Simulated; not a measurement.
# Te3Be9Sb2, a composed functional: a self-consistent calculation at fixed positions

Program: an electronic-structure code (development build), plane waves with its own PAW datasets. The cell is a known structure type with other elements put in, at an estimated volume, with no exact symmetry. It was generated, and needn't be a real material.

## Input

Lengths are in Å, energies in eV and positions fractional. Keys for the starting density, mixing and convergence are left out.

```yaml
crystal:
  lattice:
    - [2.92685605, 5.33633587, -0.10519126]
    - [-3.05039426, 5.40766085, 0.04440395]
    - [-0.18314877, -0.04296759, 7.59096416]
  atoms:
    - { symbol: Te, position: [0.327105, 0.342912, 0.318305] }
    - { symbol: Te, position: [0.684653, 0.664668, 0.678859] }
    - { symbol: Be, position: [0.369378, 0.844116, 0.321537] }
    - { symbol: Be, position: [0.809332, 0.347518, 0.331262] }
    - { symbol: Be, position: [0.849238, 0.785164, 0.336398] }
    - { symbol: Be, position: [0.201146, 0.135527, 0.670332] }
    - { symbol: Be, position: [0.149789, 0.645432, 0.66929] }
    - { symbol: Be, position: [0.64169, 0.193708, 0.683915] }
    - { symbol: Be, position: [0.479173, 0.530017, 0.991147] }
    - { symbol: Be, position: [0.003942, 0.467514, 0.014628] }
    - { symbol: Be, position: [0.516556, 0.997643, 0.006017] }
    - { symbol: Te, position: [0.011724, 0.986824, 0.011356] }
    - { symbol: Sb, position: [0.339354, 0.327808, 0.815205] }
    - { symbol: Sb, position: [0.657344, 0.655748, 0.176899] }
kpoints:
  mp_grid: { grid: [4, 4, 3], shift: [0.5, 0.0, 0.5] }
magnetization:
  spin_polarized: false
scf:
  occupations: { method: fermi_dirac }
  lower_state_search: "off"
hamiltonian:
  pseudopotentials: { kind: paw }
  xc: { exchange: { rpw86: 0.46, b88: 0.54 }, correlation: pbe }
basis:
  ecutwfc: 420
```

## Result

- Free energy: -34906.1692 eV per cell, -2493.2978 eV per atom (its zero depends on the PAW datasets)
- Energy extrapolated to zero smearing: -34906.0588 eV per cell
- Valence electrons: 96
- k-points at the start of the run: 24
- Spin: not polarised

Electrons near each atom are the smooth valence density's integral over a sphere (radii in Å: Te 1.40, Be 1.31, Sb 1.40). The spheres may overlap, only waves up to 11 Å⁻¹ are summed, and the values aren't ionic charges.

| Atom | Electrons |
|---|---|
| Te 1 | 14.06 |
| Te 2 | 14.06 |
| Be 3 | 2.05 |
| Be 4 | 1.89 |
| Be 5 | 1.73 |
| Be 6 | 1.69 |
| Be 7 | 1.92 |
| Be 8 | 2.05 |
| Be 9 | 1.99 |
| Be 10 | 1.83 |
| Be 11 | 1.94 |
| Te 12 | 14.06 |
| Sb 13 | 14.14 |
| Sb 14 | 14.23 |

Long-wave Fourier components of the smooth valence density, as its integral over the cell times exp(-iG·r), in electrons:

| h k l | d, Å | Re | Im |
|---|---|---|---|
| 0 0 1 | 7.584 | 13.9 | -0.92 |
| 1 1 0 | 5.371 | -12.5 | -0.01 |
| 0 1 0 | 5.272 | -14.0 | 0.89 |
| 1 0 0 | 5.167 | -12.1 | -0.72 |
| 1 1 -1 | 4.408 | 14.2 | 1.95 |
| 0 1 1 | 4.407 | 12.3 | 1.38 |
| 1 0 -1 | 4.370 | 10.4 | -0.78 |
| 1 1 1 | 4.358 | 10.2 | -3.75 |
| 0 1 -1 | 4.255 | 10.2 | 0.16 |
| 1 0 1 | 4.176 | 8.90 | -1.04 |
| 0 0 2 | 3.792 | -17.2 | -2.59 |
| 0 1 2 | 3.135 | 45.7 | 1.16 |
| 1 0 -2 | 3.130 | -3.22 | 1.43 |
| 1 1 -2 | 3.115 | 45.2 | -0.01 |

This state isn't known to be the ground state.
